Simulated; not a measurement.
# Si4Sr2Pd4, PBE: a self-consistent calculation at fixed positions

Program: an electronic-structure code (development build), plane waves with its own PAW datasets. The cell is disordered. It was generated, and needn't be a real material.

## Input

Lengths are in Å, energies in eV and positions fractional. Keys for the starting density, mixing and convergence are left out.

```yaml
crystal:
  lattice:
    - [6.424127, 0.915502, -0.218452]
    - [0.180833, 6.223613, -0.347525]
    - [0.827395, 0.861236, 4.735736]
  atoms:
    - { symbol: Si, position: [0.893721, 0.350575, 0.599815] }
    - { symbol: Si, position: [0.309448, 0.519537, 0.754905] }
    - { symbol: Si, position: [0.153838, 0.207072, 0.87261] }
    - { symbol: Si, position: [0.598291, 0.664325, 0.512228] }
    - { symbol: Sr, position: [0.115044, 0.660293, 0.271134] }
    - { symbol: Sr, position: [0.736647, 0.22845, 0.15084] }
    - { symbol: Pd, position: [0.194252, 0.101572, 0.370592] }
    - { symbol: Pd, position: [0.929308, 0.889762, 0.771351] }
    - { symbol: Pd, position: [0.509313, 0.045057, 0.671018] }
    - { symbol: Pd, position: [0.559209, 0.693353, 0.017276] }
kpoints:
  mp_grid: { grid: [3, 3, 4], shift: [0.5, 0.0, 0.0] }
magnetization:
  spin_polarized: false
scf:
  occupations: { method: fermi_dirac }
  lower_state_search: "off"
hamiltonian:
  pseudopotentials: { kind: paw }
  xc: pbe
basis:
  ecutwfc: 420
```

## Result

- Free energy: -37524.2694 eV per cell, -3752.4269 eV per atom (its zero depends on the PAW datasets)
- Energy extrapolated to zero smearing: -37524.1905 eV per cell
- Valence electrons: 108
- k-points at the start of the run: 19
- Spin: not polarised

Electrons near each atom are the smooth valence density's integral over a sphere (radii in Å: Si 1.40, Sr 1.40, Pd 1.40). The spheres may overlap, only waves up to 11 Å⁻¹ are summed, and the values aren't ionic charges.

| Atom | Electrons |
|---|---|
| Si 1 | 3.51 |
| Si 2 | 3.46 |
| Si 3 | 3.69 |
| Si 4 | 3.50 |
| Sr 5 | 8.27 |
| Sr 6 | 8.25 |
| Pd 7 | 17.39 |
| Pd 8 | 17.25 |
| Pd 9 | 17.38 |
| Pd 10 | 17.42 |

Long-wave Fourier components of the smooth valence density, as its integral over the cell times exp(-iG·r), in electrons:

| h k l | d, Å | Re | Im |
|---|---|---|---|
| 1 0 0 | 6.332 | -5.15 | -0.41 |
| 0 1 0 | 6.112 | 26.5 | 7.78 |
| 0 0 1 | 4.796 | 0.04 | 8.75 |
| 1 1 0 | 4.782 | -4.83 | -6.90 |
| 1 0 1 | 4.113 | -20.4 | 10.3 |
| 1 -1 0 | 4.093 | 11.1 | -1.20 |
| 0 1 1 | 3.976 | -22.2 | 30.9 |
| 1 1 1 | 3.755 | -7.97 | -11.1 |
| 0 1 -1 | 3.598 | -6.11 | 0.85 |
| 1 0 -1 | 3.587 | 4.71 | 19.4 |
| 2 0 0 | 3.166 | 14.5 | -14.1 |
| 1 -1 1 | 3.149 | 5.32 | 16.5 |
| 1 1 -1 | 3.108 | 28.4 | 3.97 |
| 1 -1 -1 | 3.079 | 7.87 | 12.2 |

This state isn't known to be the ground state.
